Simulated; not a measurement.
# O6Rb2Na4B2, a composed functional: a self-consistent calculation at fixed positions

Program: an electronic-structure code (development build), plane waves with its own PAW datasets. The cell is strained, with displaced atoms. It was generated, and needn't be a real material.

## Input

Lengths are in Å, energies in eV and positions fractional. Keys for the starting density, mixing and convergence are left out.

```yaml
crystal:
  lattice:
    - [6.141748, 0.044827, -0.088275]
    - [0.041516, 5.731591, -0.036276]
    - [-0.079869, -0.03544, 5.580118]
  atoms:
    - { symbol: O, position: [0.253874, 0.958353, 0.647045] }
    - { symbol: O, position: [0.246281, 0.524054, 0.677167] }
    - { symbol: O, position: [0.751399, 0.013949, 0.352611] }
    - { symbol: O, position: [0.744721, 0.459806, 0.344497] }
    - { symbol: Rb, position: [0.756657, 0.785074, 0.891425] }
    - { symbol: Rb, position: [0.258781, 0.247758, 0.103468] }
    - { symbol: O, position: [0.245892, 0.747446, 0.051721] }
    - { symbol: O, position: [0.742399, 0.258131, 0.969749] }
    - { symbol: Na, position: [0.494305, 0.727641, 0.352484] }
    - { symbol: Na, position: [0.025636, 0.75482, 0.361145] }
    - { symbol: Na, position: [0.995129, 0.244477, 0.641208] }
    - { symbol: Na, position: [0.50998, 0.253781, 0.611638] }
    - { symbol: B, position: [0.258513, 0.764715, 0.813003] }
    - { symbol: B, position: [0.762433, 0.266322, 0.212151] }
kpoints:
  mp_grid: { grid: [3, 3, 3], shift: [0.0, 0.0, 0.0] }
magnetization:
  spin_polarized: false
scf:
  occupations: { method: fermi_dirac }
  lower_state_search: "off"
hamiltonian:
  pseudopotentials: { kind: paw }
  xc: { exchange: { b88: 0.44, pbe: 0.56 }, correlation: pbe }
basis:
  ecutwfc: 420
```

## Result

- Free energy: -16226.2195 eV per cell, -1159.0157 eV per atom (its zero depends on the PAW datasets)
- Energy extrapolated to zero smearing: -16226.2195 eV per cell
- Valence electrons: 96
- k-points at the start of the run: 14
- Spin: not polarised

Electrons near each atom are the smooth valence density's integral over a sphere (radii in Å: O 0.95, Rb 1.40, Na 1.40, B 1.15). The spheres may overlap, only waves up to 11 Å⁻¹ are summed, and the values aren't ionic charges.

| Atom | Electrons |
|---|---|
| O 1 | 5.77 |
| O 2 | 5.71 |
| O 3 | 5.66 |
| O 4 | 5.89 |
| Rb 5 | 7.50 |
| Rb 6 | 7.50 |
| O 7 | 5.88 |
| O 8 | 5.85 |
| Na 9 | 8.52 |
| Na 10 | 8.50 |
| Na 11 | 8.46 |
| Na 12 | 8.45 |
| B 13 | 4.63 |
| B 14 | 4.92 |

Long-wave Fourier components of the smooth valence density, as its integral over the cell times exp(-iG·r), in electrons:

| h k l | d, Å | Re | Im |
|---|---|---|---|
| 1 0 0 | 6.139 | -0.40 | -0.81 |
| 0 1 0 | 5.731 | 0.47 | 0.17 |
| 0 0 1 | 5.578 | -10.5 | -1.42 |
| 1 1 0 | 4.219 | 10.7 | 1.76 |
| 1 0 -1 | 4.188 | -9.13 | -1.84 |
| 1 -1 0 | 4.160 | -7.25 | 0.26 |
| 1 0 1 | 4.071 | 10.3 | 1.08 |
| 0 1 -1 | 4.022 | -11.5 | -0.25 |
| 0 1 1 | 3.973 | 11.6 | 1.89 |
| 1 1 -1 | 3.413 | -0.95 | 2.41 |
| 1 -1 -1 | 3.351 | 1.50 | 1.35 |
| 1 1 1 | 3.320 | -1.97 | -1.70 |
| 1 -1 1 | 3.318 | -2.43 | 1.54 |
| 2 0 0 | 3.070 | -12.5 | -1.83 |

This state isn't known to be the ground state.
